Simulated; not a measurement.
# Zn2PbAlF4, a composed functional: a self-consistent calculation at fixed positions

Program: an electronic-structure code (development build), plane waves with its own PAW datasets. The cell is a stack of two films. It was generated, and needn't be a real material.

## Input

Lengths are in Å, energies in eV and positions fractional. Keys for the starting density, mixing and convergence are left out.

```yaml
crystal:
  lattice:
    - [4.406234, 0.035539, 0.111923]
    - [-0.27658, 3.051687, 0.013838]
    - [0.210948, 0.060133, 8.95372]
  atoms:
    - { symbol: Zn, position: [0.793363, 0.504398, 0.099339] }
    - { symbol: Zn, position: [0.341854, 0.792462, 0.146084] }
    - { symbol: Pb, position: [0.63016, 0.986053, 0.736159] }
    - { symbol: Al, position: [0.13513, 0.516723, 0.392284] }
    - { symbol: F, position: [0.125729, 0.012989, 0.397164] }
    - { symbol: F, position: [0.643057, 0.515696, 0.400364] }
    - { symbol: F, position: [0.123819, 0.497191, 0.873398] }
    - { symbol: F, position: [0.148005, 0.505135, 0.592052] }
kpoints:
  mp_grid: { grid: [4, 6, 2], shift: [0.5, 0.0, 0.0] }
magnetization:
  spin_polarized: false
scf:
  occupations: { method: fermi_dirac, width: 0.0543 }
  lower_state_search: "off"
hamiltonian:
  pseudopotentials: { kind: paw }
  xc: { exchange: r2scan, correlation: pbe }
basis:
  ecutwfc: 500
```

## Result

- Free energy: -22349.4939 eV per cell, -2793.6867 eV per atom (its zero depends on the PAW datasets)
- Energy extrapolated to zero smearing: -22349.4817 eV per cell
- Valence electrons: 69
- k-points at the start of the run: 24
- Spin: not polarised

Electrons near each atom are the smooth valence density's integral over a sphere (radii in Å: Zn 1.40, Pb 1.40, Al 1.40, F 0.96). The spheres may overlap, only waves up to 11 Å⁻¹ are summed, and the values aren't ionic charges.

| Atom | Electrons |
|---|---|
| Zn 1 | 11.15 |
| Zn 2 | 11.30 |
| Pb 3 | 11.76 |
| Al 4 | 5.90 |
| F 5 | 7.05 |
| F 6 | 6.73 |
| F 7 | 6.66 |
| F 8 | 6.80 |

Long-wave Fourier components of the smooth valence density, as its integral over the cell times exp(-iG·r), in electrons:

| h k l | d, Å | Re | Im |
|---|---|---|---|
| 0 0 1 | 8.945 | 1.35 | -3.99 |
| 0 0 2 | 4.472 | -3.11 | -7.14 |
| 1 0 0 | 4.388 | -0.07 | -1.35 |
| 1 0 1 | 4.019 | -3.68 | 3.87 |
| 1 0 -1 | 3.864 | 0.82 | 2.43 |
| 1 0 2 | 3.213 | 10.4 | 2.48 |
| 1 0 -2 | 3.057 | 6.56 | -7.33 |
| 0 1 0 | 3.054 | -10.6 | 9.36 |
| 0 0 3 | 2.982 | -7.85 | -19.7 |
| 0 1 1 | 2.902 | 1.06 | 8.12 |
| 0 1 -1 | 2.878 | -10.8 | 1.21 |
| 1 -1 0 | 2.610 | -12.6 | 0.68 |
| 0 1 2 | 2.538 | -3.31 | 1.52 |
| 1 0 3 | 2.525 | 16.1 | 15.5 |

This state isn't known to be the ground state.
